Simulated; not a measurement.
# As3Zn3Li3, r2SCAN: a self-consistent calculation at fixed positions

Program: an electronic-structure code (development build), plane waves with its own PAW datasets. The cell is a known structure type with other elements put in, at an estimated volume, with no exact symmetry. It was generated, and needn't be a real material.

## Input

Lengths are in Å, energies in eV and positions fractional. Keys for the starting density, mixing and convergence are left out.

```yaml
crystal:
  lattice:
    - [2.18285935, 3.72217141, -0.04661217]
    - [-2.17611133, 3.71827528, -0.00925081]
    - [-0.08179976, -0.07061492, 9.24059311]
  atoms:
    - { symbol: As, position: [0.0559, 0.96121, 0.011266] }
    - { symbol: Zn, position: [0.961845, 0.093209, 0.32079] }
    - { symbol: Zn, position: [0.928055, 0.966688, 0.721522] }
    - { symbol: Li, position: [0.300381, 0.359947, 0.513319] }
    - { symbol: Zn, position: [0.671285, 0.605127, 0.987506] }
    - { symbol: Li, position: [0.372187, 0.351307, 0.189667] }
    - { symbol: Li, position: [0.378271, 0.339051, 0.845255] }
    - { symbol: As, position: [0.629692, 0.710095, 0.359485] }
    - { symbol: As, position: [0.688925, 0.638735, 0.649138] }
kpoints:
  mp_grid: { grid: [5, 5, 2], shift: [0.5, 0.0, 0.0] }
magnetization:
  spin_polarized: false
scf:
  occupations: { method: fermi_dirac }
  lower_state_search: "off"
hamiltonian:
  pseudopotentials: { kind: paw }
  xc: r2scan
basis:
  ecutwfc: 500
```

## Result

- Free energy: -25188.1645 eV per cell, -2798.6849 eV per atom (its zero depends on the PAW datasets)
- Energy extrapolated to zero smearing: -25188.1235 eV per cell
- Valence electrons: 90
- k-points at the start of the run: 26
- Spin: not polarised

Electrons near each atom are the smooth valence density's integral over a sphere (radii in Å: As 1.40, Zn 1.40, Li 1.40). The spheres may overlap, only waves up to 11 Å⁻¹ are summed, and the values aren't ionic charges.

| Atom | Electrons |
|---|---|
| As 1 | 14.20 |
| Zn 2 | 11.32 |
| Zn 3 | 11.41 |
| Li 4 | 2.66 |
| Zn 5 | 11.32 |
| Li 6 | 2.66 |
| Li 7 | 2.75 |
| As 8 | 14.19 |
| As 9 | 14.22 |

Long-wave Fourier components of the smooth valence density, as the integral over the cell of the density times exp(-iG·r), in electrons:

| h k l | d, Å | Re | Im |
|---|---|---|---|
| 0 0 1 | 9.239 | 1.01 | 1.25 |
| 0 0 2 | 4.619 | 0.07 | 4.62 |
| 1 0 0 | 3.763 | 8.15 | 24.9 |
| 0 1 0 | 3.758 | 6.85 | 20.2 |
| 1 1 0 | 3.720 | 12.7 | -21.9 |
| 1 0 -1 | 3.513 | 12.4 | -9.67 |
| 0 1 1 | 3.490 | -0.26 | -4.65 |
| 0 1 -1 | 3.472 | 10.0 | 1.19 |
| 1 1 -1 | 3.469 | 19.0 | 3.34 |
| 1 0 1 | 3.458 | 2.39 | -6.44 |
| 1 1 1 | 3.433 | 5.07 | 0.72 |
| 0 0 3 | 3.080 | 44.6 | -5.35 |
| 1 0 -2 | 2.951 | -3.22 | -3.66 |
| 0 1 2 | 2.926 | -4.81 | 8.62 |

This state isn't known to be the ground state.
